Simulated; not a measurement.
# F6CaPb, a composed functional: a self-consistent calculation at fixed positions

Program: an electronic-structure code (development build), plane waves with its own PAW datasets. The cell is strained, with displaced atoms. It was generated, and needn't be a real material.

## Input

Lengths are in Å, energies in eV and positions fractional. Keys for the starting density, mixing and convergence are left out.

```yaml
crystal:
  lattice:
    - [-0.247715, 4.251457, 4.457572]
    - [4.245817, -0.104086, 4.313943]
    - [4.279744, 4.141755, -0.138013]
  atoms:
    - { symbol: F, position: [0.709198, 0.237811, 0.280963] }
    - { symbol: F, position: [0.231506, 0.711461, 0.253222] }
    - { symbol: F, position: [0.23433, 0.787693, 0.748017] }
    - { symbol: F, position: [0.726291, 0.244655, 0.750541] }
    - { symbol: F, position: [0.256313, 0.206486, 0.754365] }
    - { symbol: F, position: [0.756755, 0.757766, 0.260735] }
    - { symbol: Ca, position: [0.522387, 0.503992, 0.455984] }
    - { symbol: Pb, position: [0.993775, 0.988565, 0.976981] }
kpoints:
  mp_grid: { grid: [2, 2, 2], shift: [0, 0, 0] }
magnetization:
  spin_polarized: false
scf:
  occupations: { method: fermi_dirac }
hamiltonian:
  pseudopotentials: { kind: paw }
  xc: { preset: r2scan0, exx: 0.059 }
basis:
  ecutwfc: 500
```

## Result

The hybrid ran on the mesh above. Its free energy and density were then corrected to a 4×4×4 mesh, by adding the change that an r2SCAN run showed between the two meshes.

- Free energy: -18603.9324 eV per cell, -2325.4916 eV per atom (its zero depends on the PAW datasets)
- Valence electrons: 66
- k-points at the start of the run: 8
- Spin: not polarised

Electrons near each atom are the smooth valence density's integral over a sphere (radii in Å: F 0.96, Ca 1.40, Pb 1.40). The spheres may overlap, only waves up to 11 Å⁻¹ are summed, and the values aren't ionic charges.

| Atom | Electrons |
|---|---|
| F 1 | 6.73 |
| F 2 | 6.72 |
| F 3 | 6.78 |
| F 4 | 6.73 |
| F 5 | 6.68 |
| F 6 | 6.72 |
| Ca 7 | 8.81 |
| Pb 8 | 12.02 |

Long-wave Fourier components of the smooth valence density, as its integral over the cell times exp(-iG·r), in electrons:

| h k l | d, Å | Re | Im |
|---|---|---|---|
| 1 0 0 | 5.225 | 1.68 | 1.28 |
| 0 0 1 | 5.048 | 1.23 | -0.52 |
| 0 1 0 | 5.010 | 5.56 | 0.75 |
| 1 1 1 | 4.847 | 7.59 | 1.97 |
| 1 1 0 | 4.448 | 28.8 | 3.63 |
| 0 1 1 | 4.376 | 28.8 | 8.42 |
| 1 0 1 | 4.245 | 28.8 | 1.11 |
| 1 0 -1 | 3.224 | 2.18 | -4.73 |
| 1 -1 0 | 3.125 | 2.26 | -5.43 |
| 0 1 -1 | 3.072 | 1.85 | -5.60 |
| 2 1 1 | 3.069 | 2.36 | -0.08 |
| 1 2 1 | 3.025 | 1.82 | 6.45 |
| 1 1 2 | 2.974 | 1.08 | 3.00 |
| 2 1 0 | 2.727 | -2.47 | 1.98 |

This state isn't known to be the ground state.
